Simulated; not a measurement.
# B8Os6Sc2, PBE: a self-consistent calculation at fixed positions

Program: an electronic-structure code (development build), plane waves with its own PAW datasets. The cell is strained, with displaced atoms. It was generated, and needn't be a real material.

## Input

Lengths are in Å, energies in eV and positions fractional. Keys for the starting density, mixing and convergence are left out.

```yaml
crystal:
  lattice:
    - [2.950697, -0.038793, -0.001752]
    - [1.552907, -5.935714, 0.044086]
    - [0.005832, 0.074847, -10.014567]
  atoms:
    - { symbol: B, position: [0.653525, 0.695034, 0.755539] }
    - { symbol: B, position: [0.309679, 0.276887, 0.23697] }
    - { symbol: Os, position: [0.174111, 0.58537, 0.383845] }
    - { symbol: Os, position: [0.771994, 0.406266, 0.891929] }
    - { symbol: Os, position: [0.7876, 0.413209, 0.605869] }
    - { symbol: Os, position: [0.183488, 0.585019, 0.108222] }
    - { symbol: B, position: [0.346365, 0.262289, 0.742253] }
    - { symbol: B, position: [0.626402, 0.734246, 0.246463] }
    - { symbol: Sc, position: [0.514514, 0.002874, 0.008997] }
    - { symbol: Sc, position: [0.512086, 0.994408, 0.50109] }
    - { symbol: B, position: [0.17283, 0.672639, 0.884522] }
    - { symbol: B, position: [0.854929, 0.308836, 0.400561] }
    - { symbol: B, position: [0.87476, 0.287792, 0.111692] }
    - { symbol: B, position: [0.178575, 0.682739, 0.609178] }
    - { symbol: Os, position: [0.027978, 0.954228, 0.754546] }
    - { symbol: Os, position: [0.908207, 0.033293, 0.250445] }
kpoints:
  mp_grid: { grid: [6, 3, 2], shift: [0.5, 0.5, 0.0] }
magnetization:
  spin_polarized: false
scf:
  occupations: { method: fermi_dirac }
  lower_state_search: "off"
hamiltonian:
  pseudopotentials: { kind: paw }
  xc: pbe
basis:
  ecutwfc: 420
```

## Result

- Free energy: -73831.6108 eV per cell, -4614.4757 eV per atom (its zero depends on the PAW datasets)
- Energy extrapolated to zero smearing: -73831.5714 eV per cell
- Valence electrons: 142
- k-points at the start of the run: 18
- Spin: not polarised

Electrons near each atom are the smooth valence density's integral over a sphere (radii in Å: B 1.15, Os 1.40, Sc 1.40). The spheres may overlap, only waves up to 11 Å⁻¹ are summed, and the values aren't ionic charges.

| Atom | Electrons |
|---|---|
| B 1 | 3.39 |
| B 2 | 3.46 |
| Os 3 | 15.23 |
| Os 4 | 15.28 |
| Os 5 | 15.35 |
| Os 6 | 15.21 |
| B 7 | 3.10 |
| B 8 | 3.24 |
| Sc 9 | 9.81 |
| Sc 10 | 9.73 |
| B 11 | 3.30 |
| B 12 | 3.17 |
| B 13 | 3.29 |
| B 14 | 3.21 |
| Os 15 | 15.36 |
| Os 16 | 15.53 |

Long-wave Fourier components of the smooth valence density, as its integral over the cell times exp(-iG·r), in electrons:

| h k l | d, Å | Re | Im |
|---|---|---|---|
| 0 0 1 | 10.014 | 0.78 | -1.10 |
| 0 1 0 | 5.914 | -6.74 | 0.09 |
| 0 1 -1 | 5.126 | -5.21 | 0.17 |
| 0 1 1 | 5.059 | 6.03 | -1.14 |
| 0 0 2 | 5.007 | -5.58 | -0.59 |
| 0 1 -2 | 3.850 | -12.5 | -1.30 |
| 0 1 2 | 3.793 | -13.3 | -2.37 |
| 0 0 3 | 3.338 | -0.90 | -0.20 |
| 0 2 0 | 2.957 | 35.5 | 0.84 |
| 0 1 -3 | 2.926 | -17.5 | 1.74 |
| 0 1 3 | 2.888 | 14.7 | -0.85 |
| 1 1 0 | 2.880 | 11.9 | 5.54 |
| 0 2 -1 | 2.848 | 24.5 | 0.38 |
| 1 0 0 | 2.845 | 14.4 | 5.02 |

This state isn't known to be the ground state.
